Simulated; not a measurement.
# S8CuIrCr4, PBEsol: a self-consistent calculation at fixed positions

Program: an electronic-structure code (development build), plane waves with its own PAW datasets. The cell is a known structure type with other elements put in, at an estimated volume. It was generated, and needn't be a real material.

## Input

Lengths are in Å, energies in eV and positions fractional. Keys for the starting density, mixing and convergence are left out.

```yaml
crystal:
  lattice:
    - [0.0, 4.935479, 4.935479]
    - [4.935479, 0.0, 4.935479]
    - [4.935479, 4.935479, 0.0]
  atoms:
    - { symbol: S, position: [0.6148, 0.6148, 0.6148] }
    - { symbol: S, position: [0.1556, 0.6148, 0.6148] }
    - { symbol: S, position: [0.6148, 0.6148, 0.1556] }
    - { symbol: S, position: [0.6148, 0.1556, 0.6148] }
    - { symbol: S, position: [0.1317, 0.1317, 0.1317] }
    - { symbol: S, position: [0.6049, 0.1317, 0.1317] }
    - { symbol: S, position: [0.1317, 0.1317, 0.6049] }
    - { symbol: S, position: [0.1317, 0.6049, 0.1317] }
    - { symbol: Cu, position: [0.75, 0.75, 0.75] }
    - { symbol: Ir, position: [0.0, 0.0, 0.0] }
    - { symbol: Cr, position: [0.3749, 0.3749, 0.3749] }
    - { symbol: Cr, position: [0.8753, 0.3749, 0.3749] }
    - { symbol: Cr, position: [0.3749, 0.3749, 0.8753] }
    - { symbol: Cr, position: [0.3749, 0.8753, 0.3749] }
kpoints:
  mp_grid: { grid: [3, 3, 3], shift: [0.0, 0.0, 0.0] }
magnetization:
  spin_polarized: false
scf:
  occupations: { method: fermi_dirac }
  lower_state_search: "off"
hamiltonian:
  pseudopotentials: { kind: paw }
  xc: pbesol
basis:
  ecutwfc: 420
```

## Result

- Free energy: -38868.8918 eV per cell, -2776.3494 eV per atom (its zero depends on the PAW datasets)
- Energy extrapolated to zero smearing: -38868.5679 eV per cell
- Valence electrons: 140
- k-points at the start of the run: 4
- Spin: not polarised

Electrons near each atom are the smooth valence density's integral over a sphere (radii in Å: S 1.32, Cu 1.40, Ir 1.40, Cr 1.40). The spheres may overlap, only waves up to 11 Å⁻¹ are summed, and the values aren't ionic charges.

| Atom | Electrons |
|---|---|
| S 1 | 5.41 |
| S 2 | 5.41 |
| S 3 | 5.41 |
| S 4 | 5.41 |
| S 5 | 5.53 |
| S 6 | 5.53 |
| S 7 | 5.53 |
| S 8 | 5.53 |
| Cu 9 | 18.64 |
| Ir 10 | 16.29 |
| Cr 11 | 13.53 |
| Cr 12 | 13.53 |
| Cr 13 | 13.53 |
| Cr 14 | 13.53 |

Long-wave Fourier components of the smooth valence density, as its integral over the cell times exp(-iG·r), in electrons:

| h k l | d, Å | Re | Im |
|---|---|---|---|
| 0 0 1 | 5.699 | -5.07 | -2.01 |
| 0 1 0 | 5.699 | -5.07 | -2.01 |
| 1 0 0 | 5.699 | -5.07 | -2.01 |
| 1 1 1 | 5.699 | -5.07 | 2.01 |
| 0 1 1 | 4.936 | -2.55 | 0.00 |
| 1 0 1 | 4.936 | -2.55 | 0.00 |
| 1 1 0 | 4.936 | -2.55 | 0.00 |
| 1 2 1 | 3.490 | 26.9 | 0.00 |
| 2 1 1 | 3.490 | 26.9 | 0.00 |
| 0 1 -1 | 3.490 | 26.9 | 0.00 |
| 1 0 -1 | 3.490 | 26.9 | 0.00 |
| 1 1 2 | 3.490 | 26.9 | 0.00 |
| 1 -1 0 | 3.490 | 26.9 | 0.00 |
| 0 1 2 | 2.976 | 22.5 | -27.3 |

This state isn't known to be the ground state.
